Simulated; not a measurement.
# S2LiMo, PBE0 with spin-orbit coupling: a self-consistent calculation at fixed positions

Program: an electronic-structure code (development build), plane waves with its own PAW datasets. The cell is a known structure type with other elements put in, then strained and with its atoms displaced. It was generated, and needn't be a real material.

## Input

Lengths are in Å, energies in eV and positions fractional. Keys for the starting density, mixing and convergence are left out.

```yaml
crystal:
  lattice:
    - [3.222096, -0.016265, 0.070455]
    - [-1.625134, 2.797354, 0.028764]
    - [0.127935, 0.134175, 6.189365]
  atoms:
    - { symbol: S, position: [0.322107, 0.716331, 0.225844] }
    - { symbol: S, position: [0.667932, 0.339651, 0.762943] }
    - { symbol: Li, position: [0.982047, 0.9921, 0.488597] }
    - { symbol: Mo, position: [0.965603, 0.9858, 0.99896] }
kpoints:
  mp_grid: { grid: [4, 4, 2], shift: [0, 0, 0] }
magnetization:
  noncollinear: true
  spin_orbit: true
scf:
  occupations: { method: cold, width: 0.0857 }
hamiltonian:
  pseudopotentials: { kind: paw_fr }
  xc: pbe0
basis:
  ecutwfc: 420
```

## Result

The hybrid ran on the mesh above. Its free energy and density were then corrected to a 6×6×3 mesh, by adding the change that a PBE run showed between the two meshes.

- Free energy: -6969.3143 eV per cell, -1742.3286 eV per atom (its zero depends on the PAW datasets)
- Valence electrons: 29
- k-points at the start of the run: 20
- Spin: spinor wavefunctions, with every site's spin moment under 0.01 μB

Electrons near each atom are the smooth valence density's integral over a sphere (radii in Å: S 1.32, Li 1.40, Mo 1.40). The spheres may overlap, only waves up to 11 Å⁻¹ are summed, and the values aren't ionic charges.

| Atom | Electrons |
|---|---|
| S 1 | 5.85 |
| S 2 | 5.74 |
| Li 3 | 3.03 |
| Mo 4 | 13.19 |

Long-wave Fourier components of the smooth valence density, as the integral over the cell of the density times exp(-iG·r), in electrons:

| h k l | d, Å | Re | Im |
|---|---|---|---|
| 0 0 1 | 6.180 | 10.5 | -0.06 |
| 0 0 2 | 3.090 | 4.34 | -0.01 |
| 1 -1 0 | 2.802 | 5.94 | 0.39 |
| 0 1 0 | 2.787 | 7.15 | 1.06 |
| 1 0 0 | 2.774 | 6.57 | 1.66 |
| 1 0 1 | 2.589 | 0.95 | 0.89 |
| 0 1 1 | 2.585 | 8.19 | -0.07 |
| 1 -1 1 | 2.566 | 7.25 | 1.26 |
| 1 -1 -1 | 2.538 | 1.50 | 0.23 |
| 0 1 -1 | 2.499 | 1.08 | 1.30 |
| 1 0 -1 | 2.477 | 7.19 | 1.21 |
| 1 0 2 | 2.128 | 6.72 | 1.56 |
| 0 1 2 | 2.118 | 7.42 | 0.66 |
| 1 -1 2 | 2.091 | 7.57 | 1.37 |

This state isn't known to be the ground state.
